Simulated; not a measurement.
# Zn4Ce2, PBE: a self-consistent calculation at fixed positions

Program: an electronic-structure code (development build), plane waves with its own PAW datasets. The cell matches entry 1524249 of the Crystallography Open Database, at 1.026 times its volume per atom.

## Input

Lengths are in Å, energies in eV and positions fractional. Keys for the starting density, mixing and convergence are left out.

```yaml
crystal:
  lattice:
    - [-2.33907588, 3.8078683, 3.78669107]
    - [2.33907588, -3.8078683, 3.78669107]
    - [2.33907588, 3.8078683, -3.78669107]
  atoms:
    - { symbol: Zn, position: [0.218, 0.16, 0.058] }
    - { symbol: Zn, position: [0.602, 0.16, 0.442] }
    - { symbol: Zn, position: [0.782, 0.84, 0.942] }
    - { symbol: Zn, position: [0.398, 0.84, 0.558] }
    - { symbol: Ce, position: [0.786, 0.536, 0.25] }
    - { symbol: Ce, position: [0.214, 0.464, 0.75] }
kpoints:
  mp_grid: { grid: [4, 5, 5], shift: [0.0, 0.0, 0.5] }
magnetization:
  spin_polarized: true
scf:
  occupations: { method: fermi_dirac }
hamiltonian:
  pseudopotentials: { kind: paw }
  xc: pbe
basis:
  ecutwfc: 420
```

## Result

- Free energy: -26429.1545 eV per cell, -4404.8591 eV per atom (its zero depends on the PAW datasets)
- Energy extrapolated to zero smearing: -26428.9113 eV per cell
- Valence electrons: 72
- k-points at the start of the run: 51
- Spin: collinear
- Total spin moment of the cell: about 1.8 μB

Electrons near each atom are the smooth valence density's integral over a sphere (radii in Å: Zn 1.40, Ce 1.40). The spheres may overlap, only waves up to 11 Å⁻¹ are summed, and the values aren't ionic charges. The spin moments are the program's own, from other spheres that don't overlap.

| Atom | Electrons | Spin moment, μB |
|---|---|---|
| Zn 1 | 11.28 | 0.00 |
| Zn 2 | 11.28 | 0.00 |
| Zn 3 | 11.28 | 0.00 |
| Zn 4 | 11.28 | 0.00 |
| Ce 5 | 9.29 | 0.77 |
| Ce 6 | 9.29 | 0.77 |

Long-wave Fourier components of the smooth valence density, as its integral over the cell times exp(-iG·r), in electrons:

| h k l | d, Å | Re | Im |
|---|---|---|---|
| 0 1 -1 | 5.370 | 8.96 | 0.00 |
| 1 0 0 | 5.370 | -8.96 | 0.00 |
| 0 1 0 | 3.980 | 7.71 | 0.00 |
| 1 0 -1 | 3.980 | 7.71 | 0.00 |
| 1 -1 1 | 3.808 | 15.7 | 0.00 |
| 1 1 -1 | 3.787 | -4.67 | 0.00 |
| 0 1 -2 | 2.751 | 20.3 | 0.00 |
| 1 0 1 | 2.751 | 20.3 | 0.00 |
| 1 -2 1 | 2.751 | 20.3 | 0.00 |
| 2 -1 0 | 2.751 | 20.3 | 0.00 |
| 0 2 -1 | 2.745 | 13.7 | 0.00 |
| 1 1 0 | 2.745 | -13.7 | 0.00 |
| 1 1 -2 | 2.745 | 13.7 | 0.00 |
| 2 0 -1 | 2.745 | -13.7 | 0.00 |

This state isn't known to be the ground state. An open f shell has many self-consistent states, and a run often ends in a higher one.
